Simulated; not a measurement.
# Ru8Nd4, PBE: a self-consistent calculation at fixed positions

Program: an electronic-structure code (development build), plane waves with its own PAW datasets. The cell matches entry 1539330 of the Crystallography Open Database, at 0.994 times its volume per atom.

## Input

Lengths are in Å, energies in eV and positions fractional. Keys for the starting density, mixing and convergence are left out.

```yaml
crystal:
  lattice:
    - [3.81080129, 3.81080129, 7.62160257]
    - [7.62160257, 3.81080129, 3.81080129]
    - [3.81080129, 7.62160257, 3.81080129]
  atoms:
    - { symbol: Ru, position: [0.3125, 0.3125, 0.3125] }
    - { symbol: Ru, position: [0.8125, 0.8125, 0.8125] }
    - { symbol: Ru, position: [0.0625, 0.5625, 0.0625] }
    - { symbol: Ru, position: [0.5625, 0.0625, 0.5625] }
    - { symbol: Ru, position: [0.0625, 0.5625, 0.5625] }
    - { symbol: Ru, position: [0.5625, 0.0625, 0.0625] }
    - { symbol: Ru, position: [0.0625, 0.0625, 0.5625] }
    - { symbol: Ru, position: [0.5625, 0.5625, 0.0625] }
    - { symbol: Nd, position: [0.0, 0.0, 0.0] }
    - { symbol: Nd, position: [0.5, 0.5, 0.5] }
    - { symbol: Nd, position: [0.125, 0.125, 0.125] }
    - { symbol: Nd, position: [0.625, 0.625, 0.625] }
kpoints:
  mp_grid: { grid: [4, 4, 4], shift: [0.5, 0.5, 0.5] }
magnetization:
  spin_polarized: true
scf:
  occupations: { method: gaussian, width: 0.0226 }
hamiltonian:
  pseudopotentials: { kind: paw }
  xc: pbe
basis:
  ecutwfc: 420
```

## Result

- Free energy: -76354.9189 eV per cell, -6362.9099 eV per atom (its zero depends on the PAW datasets)
- Energy extrapolated to zero smearing: -76354.9166 eV per cell
- Valence electrons: 184
- k-points at the start of the run: 10
- Spin: collinear
- Total spin moment of the cell: about 10.5 μB

Electrons near each atom are the smooth valence density's integral over a sphere (radii in Å: Ru 1.40, Nd 1.40). The spheres may overlap, only waves up to 11 Å⁻¹ are summed, and the values aren't ionic charges. The spin moments are the program's own, from other spheres that don't overlap.

| Atom | Electrons | Spin moment, μB |
|---|---|---|
| Ru 1 | 15.20 | -0.28 |
| Ru 2 | 15.20 | -0.28 |
| Ru 3 | 15.20 | -0.33 |
| Ru 4 | 15.20 | -0.33 |
| Ru 5 | 15.20 | -0.33 |
| Ru 6 | 15.20 | -0.33 |
| Ru 7 | 15.20 | -0.33 |
| Ru 8 | 15.20 | -0.33 |
| Nd 9 | 11.68 | 3.10 |
| Nd 10 | 11.68 | 3.10 |
| Nd 11 | 11.68 | 3.10 |
| Nd 12 | 11.68 | 3.10 |

Long-wave Fourier components of the smooth valence density, as its integral over the cell times exp(-iG·r), in electrons:

| h k l | d, Å | Re | Im |
|---|---|---|---|
| 2 2 2 | 4.400 | -16.3 | -16.3 |
| 0 1 1 | 4.400 | -16.3 | 16.3 |
| 1 0 1 | 4.400 | -16.3 | 16.3 |
| 1 1 0 | 4.400 | -16.3 | 16.3 |
| 2 3 3 | 2.695 | 22.3 | 0.00 |
| 3 2 3 | 2.695 | 22.3 | 0.00 |
| 3 3 2 | 2.695 | 22.3 | 0.00 |
| 1 -1 0 | 2.695 | 22.3 | 0.00 |
| 0 1 -1 | 2.695 | 22.3 | 0.00 |
| 1 0 -1 | 2.695 | 22.3 | 0.00 |
| 4 3 3 | 2.298 | 28.8 | -28.8 |
| 3 3 4 | 2.298 | 28.8 | -28.8 |
| 3 4 3 | 2.298 | 28.8 | -28.8 |
| 1 2 3 | 2.298 | 28.8 | 28.8 |

This state isn't known to be the ground state. An open f shell has many self-consistent states, and a run often ends in a higher one.
